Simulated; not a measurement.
# Rb3Cl6Sc, PBEsol: a self-consistent calculation at fixed positions

Program: an electronic-structure code (development build), plane waves with its own PAW datasets. The cell matches entry 7700433 of the Crystallography Open Database, at 0.982 times its volume per atom.

## Input

Lengths are in Å, energies in eV and positions fractional. Keys for the starting density, mixing and convergence are left out.

```yaml
crystal:
  lattice:
    - [0.0, 5.311875, 5.311875]
    - [5.311875, 0.0, 5.311875]
    - [5.311875, 5.311875, 0.0]
  atoms:
    - { symbol: Rb, position: [0.25, 0.25, 0.25] }
    - { symbol: Rb, position: [0.75, 0.75, 0.75] }
    - { symbol: Rb, position: [0.5, 0.5, 0.5] }
    - { symbol: Cl, position: [0.2299, 0.7701, 0.7701] }
    - { symbol: Cl, position: [0.7701, 0.2299, 0.7701] }
    - { symbol: Cl, position: [0.7701, 0.2299, 0.2299] }
    - { symbol: Cl, position: [0.2299, 0.7701, 0.2299] }
    - { symbol: Cl, position: [0.7701, 0.7701, 0.2299] }
    - { symbol: Cl, position: [0.2299, 0.2299, 0.7701] }
    - { symbol: Sc, position: [0.0, 0.0, 0.0] }
kpoints:
  mp_grid: { grid: [3, 3, 3], shift: [0.0, 0.0, 0.0] }
magnetization:
  spin_polarized: false
scf:
  occupations: { method: cold, width: 0.2756 }
  lower_state_search: "off"
hamiltonian:
  pseudopotentials: { kind: paw }
  xc: pbesol
basis:
  ecutwfc: 420
```

## Result

- Free energy: -18147.2292 eV per cell, -1814.7229 eV per atom (its zero depends on the PAW datasets)
- Energy extrapolated to zero smearing: -18147.2292 eV per cell
- Valence electrons: 80
- k-points at the start of the run: 4
- Spin: not polarised

Electrons near each atom are the smooth valence density's integral over a sphere (radii in Å: Rb 1.40, Cl 1.28, Sc 1.40). The spheres may overlap, only waves up to 11 Å⁻¹ are summed, and the values aren't ionic charges.

| Atom | Electrons |
|---|---|
| Rb 1 | 7.42 |
| Rb 2 | 7.42 |
| Rb 3 | 7.58 |
| Cl 4 | 6.25 |
| Cl 5 | 6.25 |
| Cl 6 | 6.25 |
| Cl 7 | 6.25 |
| Cl 8 | 6.25 |
| Cl 9 | 6.25 |
| Sc 10 | 9.73 |

Long-wave Fourier components of the smooth valence density, as its integral over the cell times exp(-iG·r), in electrons:

| h k l | d, Å | Re | Im |
|---|---|---|---|
| 0 1 0 | 6.134 | 6.56 | 0.00 |
| 1 0 0 | 6.134 | 6.56 | 0.00 |
| 1 1 1 | 6.134 | 6.56 | 0.00 |
| 0 0 1 | 6.134 | 6.56 | 0.00 |
| 0 1 1 | 5.312 | 14.0 | 0.00 |
| 1 0 1 | 5.312 | 14.0 | 0.00 |
| 1 1 0 | 5.312 | 14.0 | 0.00 |
| 1 -1 0 | 3.756 | 14.6 | 0.00 |
| 0 1 -1 | 3.756 | 14.6 | 0.00 |
| 1 0 -1 | 3.756 | 14.6 | 0.00 |
| 1 2 1 | 3.756 | 14.6 | 0.00 |
| 2 1 1 | 3.756 | 14.6 | 0.00 |
| 1 1 2 | 3.756 | 14.6 | 0.00 |
| 0 2 1 | 3.203 | 1.09 | 0.00 |

This state isn't known to be the ground state.
